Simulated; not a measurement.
# YbZn5, a composed functional +U: a self-consistent calculation at fixed positions

Program: an electronic-structure code (development build), plane waves with its own PAW datasets. The cell is a known structure type with other elements put in, then strained and with its atoms displaced. It was generated, and needn't be a real material.

## Input

Lengths are in Å, energies in eV and positions fractional. Keys for the starting density, mixing and convergence are left out.

```yaml
crystal:
  lattice:
    - [2.673647, 4.593064, 0.022018]
    - [-2.718434, 4.618921, -0.003028]
    - [0.019454, 0.008516, 4.146886]
  atoms:
    - { symbol: Yb, position: [0.000584, 0.002675, 0.990364] }
    - { symbol: Zn, position: [0.339055, 0.33268, 0.00741] }
    - { symbol: Zn, position: [0.642092, 0.696769, 0.964013] }
    - { symbol: Zn, position: [0.510755, 0.489075, 0.510473] }
    - { symbol: Zn, position: [0.504397, 0.98624, 0.494613] }
    - { symbol: Zn, position: [0.00704, 0.487443, 0.544879] }
kpoints:
  mp_grid: { grid: [4, 4, 4], shift: [0.5, 0.5, 0.0] }
magnetization:
  spin_polarized: false
scf:
  occupations: { method: fermi_dirac, width: 0.0662 }
hamiltonian:
  pseudopotentials: { kind: paw }
  xc:
    exchange: { pbe: { weight: 1.0, kappa: 0.993, mu: 0.1563 } }
    correlation: lda
  hubbard:
    projectors: all-electron-ortho-atomic
    sites: [{ species: Yb, l: f, u: 5.06, j: 0.94 }]
basis:
  ecutwfc: 420
```

## Result

- Free energy: -30418.8542 eV per cell, -5069.8090 eV per atom (its zero depends on the PAW datasets)
- Energy extrapolated to zero smearing: -30418.8387 eV per cell
- Valence electrons: 84
- k-points at the start of the run: 32
- Spin: not polarised

Electrons near each atom are the smooth valence density's integral over a sphere (radii in Å: Yb 1.40, Zn 1.40). The spheres may overlap, only waves up to 11 Å⁻¹ are summed, and the values aren't ionic charges.

| Atom | Electrons |
|---|---|
| Yb 1 | 22.08 |
| Zn 2 | 11.47 |
| Zn 3 | 11.50 |
| Zn 4 | 11.48 |
| Zn 5 | 11.48 |
| Zn 6 | 11.44 |

Eigenvalues of the Hubbard occupation matrices (for one spin):

- Yb 1 4f: 0.99 0.99 0.99 0.99 1.00 1.00 1.00

Long-wave Fourier components of the smooth valence density, as its integral over the cell times exp(-iG·r), in electrons:

| h k l | d, Å | Re | Im |
|---|---|---|---|
| 0 1 0 | 4.673 | 1.47 | -0.18 |
| 1 0 0 | 4.634 | -1.92 | -0.26 |
| 1 1 0 | 4.606 | -0.31 | -1.01 |
| 0 0 1 | 4.147 | 9.55 | 5.97 |
| 0 1 -1 | 3.111 | 20.0 | 3.36 |
| 1 0 1 | 3.106 | 14.1 | 0.88 |
| 0 1 1 | 3.092 | 16.1 | -1.99 |
| 1 1 1 | 3.088 | 18.6 | -0.44 |
| 1 1 -1 | 3.075 | 14.4 | 2.26 |
| 1 0 -1 | 3.075 | 17.6 | -3.42 |
| 1 -1 0 | 2.696 | 22.9 | 3.39 |
| 1 2 0 | 2.679 | 23.1 | -3.37 |
| 2 1 0 | 2.657 | 23.0 | 0.88 |
| 0 2 0 | 2.337 | 25.9 | 4.63 |

This state isn't known to be the ground state.
